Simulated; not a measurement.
# O6Bi2Ag2, r2SCAN: a self-consistent calculation at fixed positions

Program: an electronic-structure code (development build), plane waves with its own PAW datasets. The cell is a slab in vacuum. It was generated, and needn't be a real material.

## Input

Lengths are in Å, energies in eV and positions fractional. Keys for the starting density, mixing and convergence are left out.

```yaml
crystal:
  lattice:
    - [5.534158, 0.0, 0.0]
    - [-2.735044, 5.612339, 0.0]
    - [0.0, 0.0, 21.47986852]
  atoms:
    - { symbol: O, position: [0.17229, 0.614994, 0.52945928] }
    - { symbol: O, position: [0.672641, 0.670887, 0.47598579] }
    - { symbol: O, position: [0.306816, 0.774326, 0.39571937] }
    - { symbol: O, position: [0.260713, 0.067376, 0.5140165] }
    - { symbol: O, position: [0.734948, 0.992963, 0.56410583] }
    - { symbol: O, position: [0.745196, 0.169096, 0.42909554] }
    - { symbol: Bi, position: [0.503641, 0.909802, 0.48604299] }
    - { symbol: Bi, position: [0.934544, 0.768504, 0.55686207] }
    - { symbol: Ag, position: [0.216325, 0.328801, 0.43961384] }
    - { symbol: Ag, position: [0.214572, 0.346151, 0.60428063] }
kpoints:
  mp_grid: { grid: [4, 3, 1], shift: [0.0, 0.5, 0.0] }
magnetization:
  spin_polarized: false
scf:
  occupations: { method: fermi_dirac }
  lower_state_search: "off"
hamiltonian:
  pseudopotentials: { kind: paw }
  xc: r2scan
efield:
  axis: 3
  dipole_correction: true
basis:
  ecutwfc: 500
```

## Result

- Free energy: -43425.9402 eV per cell, -4342.5940 eV per atom (its zero depends on the PAW datasets)
- Energy extrapolated to zero smearing: -43425.8149 eV per cell
- Valence electrons: 104
- k-points at the start of the run: 7
- Spin: not polarised

Electrons near each atom are the smooth valence density's integral over a sphere (radii in Å: O 0.95, Bi 1.40, Ag 1.40). The spheres may overlap, only waves up to 11 Å⁻¹ are summed, and the values aren't ionic charges.

| Atom | Electrons |
|---|---|
| O 1 | 5.69 |
| O 2 | 5.62 |
| O 3 | 5.31 |
| O 4 | 5.67 |
| O 5 | 5.68 |
| O 6 | 5.49 |
| Bi 7 | 13.23 |
| Bi 8 | 12.99 |
| Ag 9 | 17.64 |
| Ag 10 | 17.73 |

Long-wave Fourier components of the smooth valence density, as its integral over the cell times exp(-iG·r), in electrons:

| h k l | d, Å | Re | Im |
|---|---|---|---|
| 0 0 1 | 21.480 | -94.3 | 5.06 |
| 0 0 2 | 10.740 | 68.6 | -7.15 |
| 0 0 3 | 7.160 | -36.1 | 4.97 |
| 0 1 0 | 5.612 | 1.57 | -2.66 |
| 0 1 1 | 5.430 | -2.24 | -2.05 |
| 0 1 -1 | 5.430 | -3.81 | 3.07 |
| 0 0 4 | 5.370 | 6.87 | 0.44 |
| 1 0 0 | 4.975 | 3.11 | -25.9 |
| 0 1 2 | 4.974 | 8.02 | 8.08 |
| 0 1 -2 | 4.974 | 5.25 | 1.99 |
| 1 -1 0 | 4.952 | 11.1 | 24.5 |
| 1 0 1 | 4.847 | -0.56 | 28.9 |
| 1 0 -1 | 4.847 | -3.36 | 14.3 |
| 1 -1 1 | 4.826 | -9.06 | -12.4 |

This state isn't known to be the ground state.
